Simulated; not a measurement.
# CsH, PBE: a self-consistent calculation at fixed positions

Program: an electronic-structure code (development build), plane waves with its own PAW datasets. The cell is a known structure type with other elements put in, then strained and with its atoms displaced. It was generated, and needn't be a real material.

## Input

Lengths are in Å, energies in eV and positions fractional. Keys for the starting density, mixing and convergence are left out.

```yaml
crystal:
  lattice:
    - [-0.002024, 3.046411, 3.043387]
    - [3.044593, -0.003572, 3.044935]
    - [3.042089, 3.045455, -0.001069]
  atoms:
    - { symbol: Cs, position: [0.996957, 0.971274, 0.974943] }
    - { symbol: H, position: [0.57769, 0.489212, 0.467453] }
kpoints:
  mp_grid: { grid: [5, 5, 5], shift: [0.0, 0.0, 0.0] }
magnetization:
  spin_polarized: false
scf:
  occupations: { method: fermi_dirac }
  lower_state_search: "off"
hamiltonian:
  pseudopotentials: { kind: paw }
  xc: pbe
basis:
  ecutwfc: 420
```

## Result

- Free energy: -5686.8412 eV per cell, -2843.4206 eV per atom (its zero depends on the PAW datasets)
- Energy extrapolated to zero smearing: -5686.8412 eV per cell
- Valence electrons: 10
- k-points at the start of the run: 63
- Spin: not polarised

Electrons near each atom are the smooth valence density's integral over a sphere (radii in Å: Cs 1.40, H 0.66). The spheres may overlap, only waves up to 11 Å⁻¹ are summed, and the values aren't ionic charges.

| Atom | Electrons |
|---|---|
| Cs 1 | 6.70 |
| H 2 | 0.62 |

Long-wave Fourier components of the smooth valence density, as its integral over the cell times exp(-iG·r), in electrons:

| h k l | d, Å | Re | Im |
|---|---|---|---|
| 0 1 0 | 3.520 | 2.92 | 0.64 |
| 1 0 0 | 3.517 | 3.09 | 0.51 |
| 0 0 1 | 3.516 | 2.94 | 0.42 |
| 1 1 1 | 3.514 | 2.75 | 1.56 |
| 1 0 1 | 3.048 | 3.93 | 0.30 |
| 1 1 0 | 3.045 | 3.87 | 0.26 |
| 0 1 1 | 3.044 | 3.79 | 1.27 |
| 1 -1 0 | 2.155 | 1.41 | -0.43 |
| 0 1 -1 | 2.155 | 1.50 | -0.05 |
| 2 1 1 | 2.153 | 1.31 | 0.02 |
| 1 2 1 | 2.153 | 1.36 | 0.43 |
| 1 0 -1 | 2.153 | 1.37 | -0.47 |
| 1 1 2 | 2.152 | 1.37 | 0.48 |
| 1 -1 1 | 1.839 | -0.10 | 0.15 |

This state isn't known to be the ground state.
